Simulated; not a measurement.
# As4Ti2, PBE: a self-consistent calculation at fixed positions

Program: an electronic-structure code (development build), plane waves with its own PAW datasets. The cell is a known structure type with other elements put in, then strained and with its atoms displaced. It was generated, and needn't be a real material.

## Input

Lengths are in Å, energies in eV and positions fractional. Keys for the starting density, mixing and convergence are left out.

```yaml
crystal:
  lattice:
    - [-3.199736, 3.150299, 2.799303]
    - [3.19241, -3.161357, 2.803574]
    - [3.196641, 3.158262, -2.811961]
  atoms:
    - { symbol: As, position: [0.643912, 0.172548, 0.812321] }
    - { symbol: As, position: [0.16481, 0.341616, 0.506715] }
    - { symbol: As, position: [0.372773, 0.848903, 0.215604] }
    - { symbol: As, position: [0.844646, 0.647752, 0.502551] }
    - { symbol: Ti, position: [0.24214, 0.244866, 0.001007] }
    - { symbol: Ti, position: [0.732584, 0.72016, 0.994701] }
kpoints:
  mp_grid: { grid: [4, 4, 4], shift: [0.5, 0.0, 0.0] }
magnetization:
  spin_polarized: false
scf:
  occupations: { method: methfessel_paxton, width: 0.0233 }
  lower_state_search: "off"
hamiltonian:
  pseudopotentials: { kind: paw }
  xc: pbe
basis:
  ecutwfc: 420
```

## Result

- Free energy: -24426.6545 eV per cell, -4071.1091 eV per atom (its zero depends on the PAW datasets)
- Energy extrapolated to zero smearing: -24426.6545 eV per cell
- Valence electrons: 84
- k-points at the start of the run: 32
- Spin: not polarised

Electrons near each atom are the smooth valence density's integral over a sphere (radii in Å: As 1.40, Ti 1.40). The spheres may overlap, only waves up to 11 Å⁻¹ are summed, and the values aren't ionic charges.

| Atom | Electrons |
|---|---|
| As 1 | 13.99 |
| As 2 | 13.95 |
| As 3 | 13.93 |
| As 4 | 13.93 |
| Ti 5 | 10.89 |
| Ti 6 | 10.93 |

Long-wave Fourier components of the smooth valence density, as its integral over the cell times exp(-iG·r), in electrons:

| h k l | d, Å | Re | Im |
|---|---|---|---|
| 1 -1 0 | 4.491 | 3.87 | -1.54 |
| 0 0 1 | 4.487 | 1.44 | 0.34 |
| 1 0 -1 | 4.218 | -0.81 | 0.44 |
| 0 1 0 | 4.207 | -2.54 | -1.46 |
| 0 1 -1 | 4.197 | -3.29 | 0.43 |
| 1 0 0 | 4.181 | -3.47 | 0.40 |
| 1 -1 -1 | 3.195 | -1.95 | -1.40 |
| 1 -1 1 | 3.154 | 4.09 | 0.69 |
| 1 1 -1 | 2.801 | 24.8 | -2.40 |
| 1 0 -2 | 2.544 | 27.1 | 2.41 |
| 2 -1 -1 | 2.542 | -23.6 | 0.80 |
| 1 -2 0 | 2.541 | -25.6 | 1.35 |
| 0 1 1 | 2.535 | 26.1 | -2.79 |
| 0 1 -2 | 2.529 | -26.3 | -2.66 |

This state isn't known to be the ground state.
